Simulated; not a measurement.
# V2N2, r2SCAN +U: a self-consistent calculation at fixed positions

Program: an electronic-structure code (development build), plane waves with its own PAW datasets. The cell is a known structure type with other elements put in, at an estimated volume. It was generated, and needn't be a real material.

## Input

Lengths are in Å, energies in eV and positions fractional. Keys for the starting density, mixing and convergence are left out.

```yaml
crystal:
  lattice:
    - [1.977337, 3.954674, 1.977337]
    - [1.977337, 0.0, 1.977337]
    - [-1.977337, 0.0, 1.977337]
  atoms:
    - { symbol: V, position: [0.0, 0.0, 0.0], spin: 2.0 }
    - { symbol: V, position: [0.5, 0.0, 0.5], spin: 2.0 }
    - { symbol: "N", position: [0.0, 0.5, 0.5] }
    - { symbol: "N", position: [0.5, 0.5, 0.0] }
kpoints:
  mp_grid: { grid: [5, 8, 6], shift: [0.0, 0.0, 0.0] }
magnetization:
  spin_polarized: true
scf:
  occupations: { method: fermi_dirac, width: 0.0166 }
hamiltonian:
  pseudopotentials: { kind: paw }
  xc: r2scan
  hubbard:
    projectors: all-electron-ortho-atomic
    sites:
      - { species: V, l: d, u_eff: 1.46 }
      - { species: "N", l: p, u_eff: 0.0 }
    v: [{ species: [V, "N"], l: [d, p], v: 0.58, r_cut: 2.373 }]
basis:
  ecutwfc: 500
```

## Result

- Free energy: -6606.0555 eV per cell, -1651.5139 eV per atom (its zero depends on the PAW datasets)
- Energy extrapolated to zero smearing: -6606.0546 eV per cell
- Valence electrons: 36
- k-points at the start of the run: 122 (the crystal's symmetry wasn't imposed)
- Spin: collinear
- Total spin moment of the cell: about 0.0 μB

Electrons near each atom are the smooth valence density's integral over a sphere (radii in Å: V 1.40, N 1.02). The spheres may overlap, only waves up to 11 Å⁻¹ are summed, and the values aren't ionic charges. The spin moments are the program's own, from other spheres that don't overlap.

| Atom | Electrons | Spin moment, μB |
|---|---|---|
| V 1 | 13.76 | -1.01 |
| V 2 | 13.76 | 1.01 |
| N 3 | 5.35 | 0.01 |
| N 4 | 5.35 | -0.01 |

Long-wave Fourier components of the smooth valence density, as its integral over the cell times exp(-iG·r), in electrons:

| h k l | d, Å | Re | Im |
|---|---|---|---|
| 1 0 -1 | 2.283 | 8.01 | 0.00 |
| 2 1 0 | 2.283 | 8.00 | 0.00 |
| 0 1 0 | 2.283 | 8.01 | 0.00 |
| 1 0 1 | 2.283 | 8.01 | 0.00 |
| 1 1 -1 | 1.977 | 15.5 | 0.00 |
| 1 1 1 | 1.977 | 15.6 | 0.00 |
| 2 0 0 | 1.977 | 15.3 | 0.00 |
| 3 1 -1 | 1.398 | 8.19 | 0.00 |
| 2 2 0 | 1.398 | 8.21 | 0.00 |
| 3 1 1 | 1.398 | 8.19 | 0.00 |
| 0 0 2 | 1.398 | 8.21 | 0.00 |
| 1 -1 1 | 1.398 | 8.19 | 0.00 |
| 1 -1 -1 | 1.398 | 8.20 | 0.00 |
| 0 1 2 | 1.192 | 3.61 | 0.00 |

This state isn't known to be the ground state.
